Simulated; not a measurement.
# GaNb4S8, r2SCAN: a self-consistent calculation at fixed positions

Program: an electronic-structure code (development build), plane waves with its own PAW datasets. The cell is a known structure type with other elements put in, at an estimated volume. It was generated, and needn't be a real material.

## Input

Lengths are in Å, energies in eV and positions fractional. Keys for the starting density, mixing and convergence are left out.

```yaml
crystal:
  lattice:
    - [3.498133, 6.058936, 0.0]
    - [-3.498133, 6.058936, 0.0]
    - [0.0, -4.039291, 5.756303]
  atoms:
    - { symbol: Ga, position: [0.0, 0.0, 0.0] }
    - { symbol: Nb, position: [0.3944, 0.3944, 0.6003] }
    - { symbol: Nb, position: [0.8115, 0.3944, 0.6003] }
    - { symbol: Nb, position: [0.3944, 0.8115, 0.6003] }
    - { symbol: S, position: [0.1384, 0.1384, 0.4152] }
    - { symbol: S, position: [0.1344, 0.1344, 0.8551] }
    - { symbol: S, position: [0.5863, 0.1344, 0.8551] }
    - { symbol: S, position: [0.1344, 0.5863, 0.8551] }
    - { symbol: Nb, position: [0.3903, 0.3903, 0.1709] }
    - { symbol: S, position: [0.6245, 0.6245, 0.3677] }
    - { symbol: S, position: [0.1187, 0.6245, 0.3677] }
    - { symbol: S, position: [0.6245, 0.1187, 0.3677] }
    - { symbol: S, position: [0.6285, 0.6285, 0.8855] }
kpoints:
  mp_grid: { grid: [3, 3, 3], shift: [0.0, 0.0, 0.5] }
magnetization:
  spin_polarized: false
scf:
  occupations: { method: fermi_dirac }
  lower_state_search: "off"
hamiltonian:
  pseudopotentials: { kind: paw }
  xc: r2scan
basis:
  ecutwfc: 500
```

## Result

- Free energy: -29306.0941 eV per cell, -2254.3149 eV per atom (its zero depends on the PAW datasets)
- Energy extrapolated to zero smearing: -29306.0067 eV per cell
- Valence electrons: 113
- k-points at the start of the run: 6
- Spin: not polarised

Electrons near each atom are the smooth valence density's integral over a sphere (radii in Å: Ga 1.40, Nb 1.40, S 1.32). The spheres may overlap, only waves up to 11 Å⁻¹ are summed, and the values aren't ionic charges.

| Atom | Electrons |
|---|---|
| Ga 1 | 12.07 |
| Nb 2 | 11.70 |
| Nb 3 | 11.70 |
| Nb 4 | 11.70 |
| S 5 | 5.50 |
| S 6 | 5.50 |
| S 7 | 5.50 |
| S 8 | 5.50 |
| Nb 9 | 11.65 |
| S 10 | 5.72 |
| S 11 | 5.72 |
| S 12 | 5.72 |
| S 13 | 5.66 |

Long-wave Fourier components of the smooth valence density, as the integral over the cell of the density times exp(-iG·r), in electrons:

| h k l | d, Å | Re | Im |
|---|---|---|---|
| 0 0 1 | 5.756 | -10.7 | 10.8 |
| 0 1 0 | 5.717 | -10.8 | -11.2 |
| 1 1 -1 | 5.717 | -10.8 | 11.2 |
| 1 0 0 | 5.717 | -10.8 | -11.2 |
| 1 1 0 | 4.960 | 17.4 | 0.20 |
| 0 1 -1 | 4.960 | 17.4 | -0.20 |
| 1 0 -1 | 4.960 | 17.4 | -0.20 |
| 0 1 1 | 3.516 | 11.9 | 0.00 |
| 1 0 1 | 3.516 | 11.9 | 0.00 |
| 1 1 -2 | 3.516 | 11.9 | 0.00 |
| 1 2 -1 | 3.498 | 12.1 | 0.00 |
| 1 -1 0 | 3.498 | 12.1 | 0.00 |
| 2 1 -1 | 3.498 | 12.1 | 0.00 |
| 1 1 1 | 3.001 | 14.8 | 9.78 |

This state isn't known to be the ground state.
